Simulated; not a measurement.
# Br2O4Sr2Zr2, Hartree-Fock: a self-consistent calculation at fixed positions

Program: an electronic-structure code (development build), plane waves with its own PAW datasets. The cell is a known structure type with other elements put in, at an estimated volume. It was generated, and needn't be a real material.

## Input

Lengths are in Å, energies in eV and positions fractional. Keys for the starting density, mixing and convergence are left out.

```yaml
crystal:
  lattice:
    - [5.355858, 0.0, 0.0]
    - [2.677929, -6.172056, 0.0]
    - [0.0, 0.0, -5.231819]
  atoms:
    - { symbol: Br, position: [0.7445, 0.511, 0.75] }
    - { symbol: Br, position: [0.2555, 0.489, 0.25] }
    - { symbol: O, position: [0.247, 0.0, 0.0] }
    - { symbol: O, position: [0.753, 0.0, 0.5] }
    - { symbol: O, position: [0.753, 0.0, 0.0] }
    - { symbol: O, position: [0.247, 0.0, 0.5] }
    - { symbol: Sr, position: [0.405, 0.19, 0.75] }
    - { symbol: Sr, position: [0.595, 0.81, 0.25] }
    - { symbol: Zr, position: [0.0739, 0.8522, 0.75] }
    - { symbol: Zr, position: [0.9261, 0.1478, 0.25] }
kpoints:
  mp_grid: { grid: [3, 2, 2], shift: [0, 0, 0] }
magnetization:
  spin_polarized: false
scf:
  occupations: { method: fermi_dirac }
hamiltonian:
  pseudopotentials: { kind: paw }
  xc: hf
basis:
  ecutwfc: 420
```

## Result

The hybrid ran on the mesh above. Its free energy and density were then corrected to a 4×3×4 mesh, by adding the change that a PBE run showed between the two meshes.

- Free energy: -23018.1929 eV per cell, -2301.8193 eV per atom (its zero depends on the PAW datasets)
- Valence electrons: 82
- k-points at the start of the run: 8
- Spin: not polarised

Electrons near each atom are the smooth valence density's integral over a sphere (radii in Å: Br 1.40, O 0.95, Sr 1.40, Zr 1.40). The spheres may overlap, only waves up to 11 Å⁻¹ are summed, and the values aren't ionic charges.

| Atom | Electrons |
|---|---|
| Br 1 | 6.21 |
| Br 2 | 6.21 |
| O 3 | 6.00 |
| O 4 | 6.00 |
| O 5 | 6.00 |
| O 6 | 6.00 |
| Sr 7 | 8.40 |
| Sr 8 | 8.40 |
| Zr 9 | 10.11 |
| Zr 10 | 10.11 |

Long-wave Fourier components of the smooth valence density, as its integral over the cell times exp(-iG·r), in electrons:

| h k l | d, Å | Re | Im |
|---|---|---|---|
| 0 1 0 | 6.172 | 28.9 | 0.00 |
| 1 0 0 | 4.913 | 3.65 | 0.00 |
| 1 1 0 | 4.913 | 3.66 | 0.00 |
| 0 1 1 | 3.991 | -0.99 | 0.00 |
| 0 1 -1 | 3.991 | 0.99 | 0.00 |
| 1 0 1 | 3.582 | 5.07 | 0.00 |
| 1 0 -1 | 3.582 | -5.07 | 0.00 |
| 1 1 1 | 3.582 | -5.07 | 0.00 |
| 1 1 -1 | 3.582 | 5.07 | 0.00 |
| 1 2 0 | 3.263 | 5.60 | 0.00 |
| 1 -1 0 | 3.263 | 5.60 | 0.00 |
| 0 2 0 | 3.086 | 15.3 | 0.00 |
| 1 2 1 | 2.769 | -23.3 | 0.00 |
| 1 2 -1 | 2.769 | 23.3 | 0.00 |

This state isn't known to be the ground state.
